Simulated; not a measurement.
# OsBa2Ru, r2SCAN: a self-consistent calculation at fixed positions

Program: an electronic-structure code (development build), plane waves with its own PAW datasets. The cell is a known structure type with other elements put in, at an estimated volume. It was generated, and needn't be a real material.

## Input

Lengths are in Å, energies in eV and positions fractional. Keys for the starting density, mixing and convergence are left out.

```yaml
crystal:
  lattice:
    - [4.15327822, 0.0, 0.0]
    - [-2.07663861, 3.59684619, 0.0]
    - [0.0, -2.3978935, 7.04695479]
  atoms:
    - { symbol: Os, position: [0.5, 0.0, 0.5] }
    - { symbol: Ba, position: [0.24004, 0.48008, 0.72012] }
    - { symbol: Ba, position: [0.75996, 0.51992, 0.27988] }
    - { symbol: Ru, position: [0.0, 0.0, 0.0] }
kpoints:
  mp_grid: { grid: [5, 5, 3], shift: [0.0, 0.0, 0.0] }
magnetization:
  spin_polarized: false
scf:
  occupations: { method: fermi_dirac, width: 0.0566 }
  lower_state_search: "off"
hamiltonian:
  pseudopotentials: { kind: paw }
  xc: r2scan
basis:
  ecutwfc: 500
```

## Result

- Free energy: -29210.0166 eV per cell, -7302.5042 eV per atom (its zero depends on the PAW datasets)
- Energy extrapolated to zero smearing: -29209.9645 eV per cell
- Valence electrons: 52
- k-points at the start of the run: 24
- Spin: not polarised

Electrons near each atom are the smooth valence density's integral over a sphere (radii in Å: Os 1.40, Ba 1.40, Ru 1.40). The spheres may overlap, only waves up to 11 Å⁻¹ are summed, and the values aren't ionic charges.

| Atom | Electrons |
|---|---|
| Os 1 | 15.01 |
| Ba 2 | 7.60 |
| Ba 3 | 7.60 |
| Ru 4 | 14.91 |

Long-wave Fourier components of the smooth valence density, as its integral over the cell times exp(-iG·r), in electrons:

| h k l | d, Å | Re | Im |
|---|---|---|---|
| 0 0 1 | 7.047 | -2.89 | 0.00 |
| 0 1 -1 | 3.546 | 0.92 | 0.00 |
| 1 0 0 | 3.546 | 0.93 | 0.00 |
| 1 -1 0 | 3.546 | 0.93 | 0.00 |
| 0 0 2 | 3.523 | 13.4 | 0.00 |
| 1 0 -1 | 3.405 | 12.8 | 0.00 |
| 1 -1 1 | 3.405 | 12.8 | 0.00 |
| 0 1 0 | 3.405 | 12.8 | 0.00 |
| 0 1 -2 | 2.974 | 25.2 | 0.00 |
| 1 0 1 | 2.974 | 25.2 | 0.00 |
| 1 -1 -1 | 2.974 | 25.2 | 0.00 |
| 1 0 -2 | 2.740 | 2.31 | 0.00 |
| 1 -1 2 | 2.740 | 2.31 | 0.00 |
| 0 1 1 | 2.740 | 2.30 | 0.00 |

This state isn't known to be the ground state.
